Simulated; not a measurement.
# As8Zn8, r2SCAN: a self-consistent calculation at fixed positions

Program: an electronic-structure code (development build), plane waves with its own PAW datasets. The cell matches entry 4340531 of the Crystallography Open Database, at 1.050 times its volume per atom.

## Input

Lengths are in Å, energies in eV and positions fractional. Keys for the starting density, mixing and convergence are left out.

```yaml
crystal:
  lattice:
    - [5.75328759, 0.0, 0.0]
    - [0.0, 7.39643067, 0.0]
    - [0.0, 0.0, 7.6835513]
  atoms:
    - { symbol: As, position: [0.13827, 0.07273, 0.10086] }
    - { symbol: As, position: [0.36173, 0.92727, 0.60086] }
    - { symbol: As, position: [0.63827, 0.42727, 0.89914] }
    - { symbol: As, position: [0.86173, 0.57273, 0.39914] }
    - { symbol: As, position: [0.86173, 0.92727, 0.89914] }
    - { symbol: As, position: [0.63827, 0.07273, 0.39914] }
    - { symbol: As, position: [0.36173, 0.57273, 0.10086] }
    - { symbol: As, position: [0.13827, 0.42727, 0.60086] }
    - { symbol: Zn, position: [0.54016, 0.61934, 0.63509] }
    - { symbol: Zn, position: [0.95984, 0.38066, 0.13509] }
    - { symbol: Zn, position: [0.04016, 0.88066, 0.36491] }
    - { symbol: Zn, position: [0.45984, 0.11934, 0.86491] }
    - { symbol: Zn, position: [0.45984, 0.38066, 0.36491] }
    - { symbol: Zn, position: [0.04016, 0.61934, 0.86491] }
    - { symbol: Zn, position: [0.95984, 0.11934, 0.63509] }
    - { symbol: Zn, position: [0.54016, 0.88066, 0.13509] }
kpoints:
  mp_grid: { grid: [3, 3, 3], shift: [0.5, 0.5, 0.5] }
magnetization:
  spin_polarized: false
scf:
  occupations: { method: fermi_dirac }
  lower_state_search: "off"
hamiltonian:
  pseudopotentials: { kind: paw }
  xc: r2scan
basis:
  ecutwfc: 500
```

## Result

- Free energy: -65525.0237 eV per cell, -4095.3140 eV per atom (its zero depends on the PAW datasets)
- Energy extrapolated to zero smearing: -65525.0227 eV per cell
- Valence electrons: 216
- k-points at the start of the run: 8
- Spin: not polarised

Electrons near each atom are the smooth valence density's integral over a sphere (radii in Å: As 1.40, Zn 1.40). The spheres may overlap, only waves up to 11 Å⁻¹ are summed, and the values aren't ionic charges.

| Atom | Electrons |
|---|---|
| As 1 | 14.15 |
| As 2 | 14.15 |
| As 3 | 14.15 |
| As 4 | 14.15 |
| As 5 | 14.15 |
| As 6 | 14.15 |
| As 7 | 14.15 |
| As 8 | 14.15 |
| Zn 9 | 11.21 |
| Zn 10 | 11.21 |
| Zn 11 | 11.21 |
| Zn 12 | 11.21 |
| Zn 13 | 11.21 |
| Zn 14 | 11.21 |
| Zn 15 | 11.21 |
| Zn 16 | 11.21 |

Long-wave Fourier components of the smooth valence density, as its integral over the cell times exp(-iG·r), in electrons:

| h k l | d, Å | Re | Im |
|---|---|---|---|
| 1 1 1 | 3.909 | 7.78 | 0.00 |
| 1 1 -1 | 3.909 | 7.78 | 0.00 |
| 1 -1 1 | 3.909 | 7.78 | 0.00 |
| 1 -1 -1 | 3.909 | 7.78 | 0.00 |
| 0 0 2 | 3.842 | 18.1 | 0.00 |
| 0 2 0 | 3.698 | 60.7 | 0.00 |
| 0 2 1 | 3.332 | 12.9 | 0.00 |
| 0 2 -1 | 3.332 | -12.9 | 0.00 |
| 1 0 2 | 3.195 | -43.9 | 0.00 |
| 1 0 -2 | 3.195 | 43.9 | 0.00 |
| 1 1 2 | 2.933 | -65.2 | 0.00 |
| 1 1 -2 | 2.933 | 65.2 | 0.00 |
| 1 -1 2 | 2.933 | 65.2 | 0.00 |
| 1 -1 -2 | 2.933 | -65.2 | 0.00 |

This state isn't known to be the ground state.
